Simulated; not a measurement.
# RuGeCa3, PBE: a self-consistent calculation at fixed positions

Program: an electronic-structure code (development build), plane waves with its own PAW datasets. The cell is a known structure type with other elements put in, at an estimated volume. It was generated, and needn't be a real material.

## Input

Lengths are in Å, energies in eV and positions fractional. Keys for the starting density, mixing and convergence are left out.

```yaml
crystal:
  lattice:
    - [4.856837, 0.0, 0.0]
    - [0.0, 4.856837, 0.0]
    - [0.0, 0.0, 4.856837]
  atoms:
    - { symbol: Ru, position: [0.5, 0.5, 0.5] }
    - { symbol: Ge, position: [0.0, 0.0, 0.0] }
    - { symbol: Ca, position: [0.0, 0.5, 0.5] }
    - { symbol: Ca, position: [0.5, 0.0, 0.5] }
    - { symbol: Ca, position: [0.5, 0.5, 0.0] }
kpoints:
  mp_grid: { grid: [4, 4, 4], shift: [0.5, 0.5, 0.5] }
magnetization:
  spin_polarized: false
scf:
  occupations: { method: gaussian, width: 0.0791 }
  lower_state_search: "off"
hamiltonian:
  pseudopotentials: { kind: paw }
  xc: pbe
basis:
  ecutwfc: 420
```

## Result

- Free energy: -15621.7368 eV per cell, -3124.3474 eV per atom (its zero depends on the PAW datasets)
- Energy extrapolated to zero smearing: -15621.7304 eV per cell
- Valence electrons: 60
- k-points at the start of the run: 4
- Spin: not polarised

Electrons near each atom are the smooth valence density's integral over a sphere (radii in Å: Ru 1.40, Ge 1.40, Ca 1.40). The spheres may overlap, only waves up to 11 Å⁻¹ are summed, and the values aren't ionic charges.

| Atom | Electrons |
|---|---|
| Ru 1 | 15.76 |
| Ge 2 | 12.67 |
| Ca 3 | 8.90 |
| Ca 4 | 8.90 |
| Ca 5 | 8.90 |

Long-wave Fourier components of the smooth valence density, as its integral over the cell times exp(-iG·r), in electrons:

| h k l | d, Å | Re | Im |
|---|---|---|---|
| 0 0 1 | 4.857 | -8.91 | 0.00 |
| 0 1 0 | 4.857 | -8.91 | 0.00 |
| 1 0 0 | 4.857 | -8.91 | 0.00 |
| 0 1 1 | 3.434 | 15.2 | 0.00 |
| 0 1 -1 | 3.434 | 15.2 | 0.00 |
| 1 0 1 | 3.434 | 15.2 | 0.00 |
| 1 0 -1 | 3.434 | 15.2 | 0.00 |
| 1 1 0 | 3.434 | 15.2 | 0.00 |
| 1 -1 0 | 3.434 | 15.2 | 0.00 |
| 1 1 1 | 2.804 | 16.0 | 0.00 |
| 1 1 -1 | 2.804 | 16.0 | 0.00 |
| 1 -1 1 | 2.804 | 16.0 | 0.00 |
| 1 -1 -1 | 2.804 | 16.0 | 0.00 |
| 0 0 2 | 2.428 | 30.0 | 0.00 |

This state isn't known to be the ground state.
